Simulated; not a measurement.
# Na2Pt3S4, PBE: a self-consistent calculation at fixed positions

Program: an electronic-structure code (development build), plane waves with its own PAW datasets. The cell is a known structure type with other elements put in, at an estimated volume. It was generated, and needn't be a real material.

## Input

Lengths are in Å, energies in eV and positions fractional. Keys for the starting density, mixing and convergence are left out.

```yaml
crystal:
  lattice:
    - [-2.98126, 5.057412, 0.0]
    - [2.98126, 0.0, 6.205127]
    - [2.98126, 5.057412, 0.0]
  atoms:
    - { symbol: Na, position: [0.343, 0.686, 0.657] }
    - { symbol: Na, position: [0.657, 0.314, 0.343] }
    - { symbol: Pt, position: [0.0, 0.0, 0.0] }
    - { symbol: S, position: [0.29, 0.24, 0.05] }
    - { symbol: S, position: [0.95, 0.24, 0.71] }
    - { symbol: S, position: [0.71, 0.76, 0.95] }
    - { symbol: S, position: [0.05, 0.76, 0.29] }
    - { symbol: Pt, position: [0.0, 0.0, 0.5] }
    - { symbol: Pt, position: [0.5, 0.0, 0.0] }
kpoints:
  mp_grid: { grid: [4, 3, 4], shift: [0.5, 0.0, 0.5] }
magnetization:
  spin_polarized: false
scf:
  occupations: { method: fermi_dirac }
  lower_state_search: "off"
hamiltonian:
  pseudopotentials: { kind: paw }
  xc: pbe
basis:
  ecutwfc: 420
```

## Result

- Free energy: -44154.0471 eV per cell, -4906.0052 eV per atom (its zero depends on the PAW datasets)
- Energy extrapolated to zero smearing: -44154.0450 eV per cell
- Valence electrons: 96
- k-points at the start of the run: 16
- Spin: not polarised

Electrons near each atom are the smooth valence density's integral over a sphere (radii in Å: Na 1.40, Pt 1.40, S 1.32). The spheres may overlap, only waves up to 11 Å⁻¹ are summed, and the values aren't ionic charges.

| Atom | Electrons |
|---|---|
| Na 1 | 8.12 |
| Na 2 | 8.12 |
| Pt 3 | 17.50 |
| S 4 | 5.77 |
| S 5 | 5.77 |
| S 6 | 5.77 |
| S 7 | 5.77 |
| Pt 8 | 17.54 |
| Pt 9 | 17.54 |

Long-wave Fourier components of the smooth valence density, as its integral over the cell times exp(-iG·r), in electrons:

| h k l | d, Å | Re | Im |
|---|---|---|---|
| 0 1 0 | 6.205 | 42.5 | 0.00 |
| 1 0 1 | 5.057 | -9.10 | 0.00 |
| 0 0 1 | 4.746 | 12.1 | 0.00 |
| 0 1 1 | 4.746 | 12.1 | 0.00 |
| 1 0 0 | 4.746 | 12.1 | 0.00 |
| 1 -1 0 | 4.746 | 12.1 | 0.00 |
| 1 1 1 | 3.920 | -19.1 | 0.00 |
| 1 -1 1 | 3.920 | -19.1 | 0.00 |
| 0 1 -1 | 3.222 | 21.2 | 0.00 |
| 0 2 1 | 3.222 | 21.2 | 0.00 |
| 1 1 0 | 3.222 | 21.2 | 0.00 |
| 1 -2 0 | 3.222 | 21.2 | 0.00 |
| 0 2 0 | 3.103 | 13.4 | 0.00 |
| 1 -1 -1 | 2.981 | 12.7 | 0.00 |

This state isn't known to be the ground state.
